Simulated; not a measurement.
# I2Sb2Se4Mn2, r2SCAN: a self-consistent calculation at fixed positions

Program: an electronic-structure code (development build), plane waves with its own PAW datasets. The cell is disordered. It was generated, and needn't be a real material.

## Input

Lengths are in Å, energies in eV and positions fractional. Keys for the starting density, mixing and convergence are left out.

```yaml
crystal:
  lattice:
    - [7.73438, 0.463204, -0.005144]
    - [-0.095226, 5.751237, 0.742966]
    - [-0.000353, 0.813965, 6.411918]
  atoms:
    - { symbol: I, position: [0.698055, 0.961693, 0.933114] }
    - { symbol: I, position: [0.231214, 0.357262, 0.11278] }
    - { symbol: Sb, position: [0.265469, 0.39887, 0.581487] }
    - { symbol: Sb, position: [0.930734, 0.62884, 0.302095] }
    - { symbol: Se, position: [0.538299, 0.537921, 0.83649] }
    - { symbol: Se, position: [0.64968, 0.269096, 0.261266] }
    - { symbol: Se, position: [0.547544, 0.724464, 0.366586] }
    - { symbol: Se, position: [0.22475, 0.927537, 0.491308] }
    - { symbol: Mn, position: [0.91191, 0.422174, 0.805147] }
    - { symbol: Mn, position: [0.292455, 0.899089, 0.959634] }
kpoints:
  mp_grid: { grid: [3, 3, 3], shift: [0.5, 0.0, 0.5] }
magnetization:
  spin_polarized: false
scf:
  occupations: { method: fermi_dirac, width: 0.0179 }
  lower_state_search: "off"
hamiltonian:
  pseudopotentials: { kind: paw }
  xc: r2scan
basis:
  ecutwfc: 500
```

## Result

- Free energy: -57762.7493 eV per cell, -5776.2749 eV per atom (its zero depends on the PAW datasets)
- Energy extrapolated to zero smearing: -57762.7469 eV per cell
- Valence electrons: 158
- k-points at the start of the run: 14
- Spin: not polarised

Electrons near each atom are the smooth valence density's integral over a sphere (radii in Å: I 1.40, Sb 1.40, Se 1.40, Mn 1.40). The spheres may overlap, only waves up to 11 Å⁻¹ are summed, and the values aren't ionic charges.

| Atom | Electrons |
|---|---|
| I 1 | 15.04 |
| I 2 | 15.05 |
| Sb 3 | 12.87 |
| Sb 4 | 12.83 |
| Se 5 | 14.81 |
| Se 6 | 14.71 |
| Se 7 | 14.75 |
| Se 8 | 14.86 |
| Mn 9 | 13.74 |
| Mn 10 | 13.76 |

Long-wave Fourier components of the smooth valence density, as its integral over the cell times exp(-iG·r), in electrons:

| h k l | d, Å | Re | Im |
|---|---|---|---|
| 1 0 0 | 7.741 | -19.2 | -9.30 |
| 0 0 1 | 6.255 | 9.21 | -6.83 |
| 0 1 0 | 5.608 | -19.5 | 4.89 |
| 1 0 -1 | 4.875 | -8.24 | 10.1 |
| 1 0 1 | 4.855 | -0.90 | 14.2 |
| 0 1 1 | 4.823 | 6.30 | -11.5 |
| 1 1 0 | 4.636 | -7.49 | -14.0 |
| 1 -1 0 | 4.452 | -4.59 | 1.71 |
| 1 1 1 | 4.156 | 8.02 | 12.3 |
| 1 -1 -1 | 4.033 | 5.70 | 8.80 |
| 2 0 0 | 3.870 | -24.0 | -12.1 |
| 0 1 -1 | 3.734 | 3.26 | -4.87 |
| 1 1 -1 | 3.404 | -16.5 | 0.51 |
| 1 -1 1 | 3.323 | -14.8 | 13.3 |

This state isn't known to be the ground state.
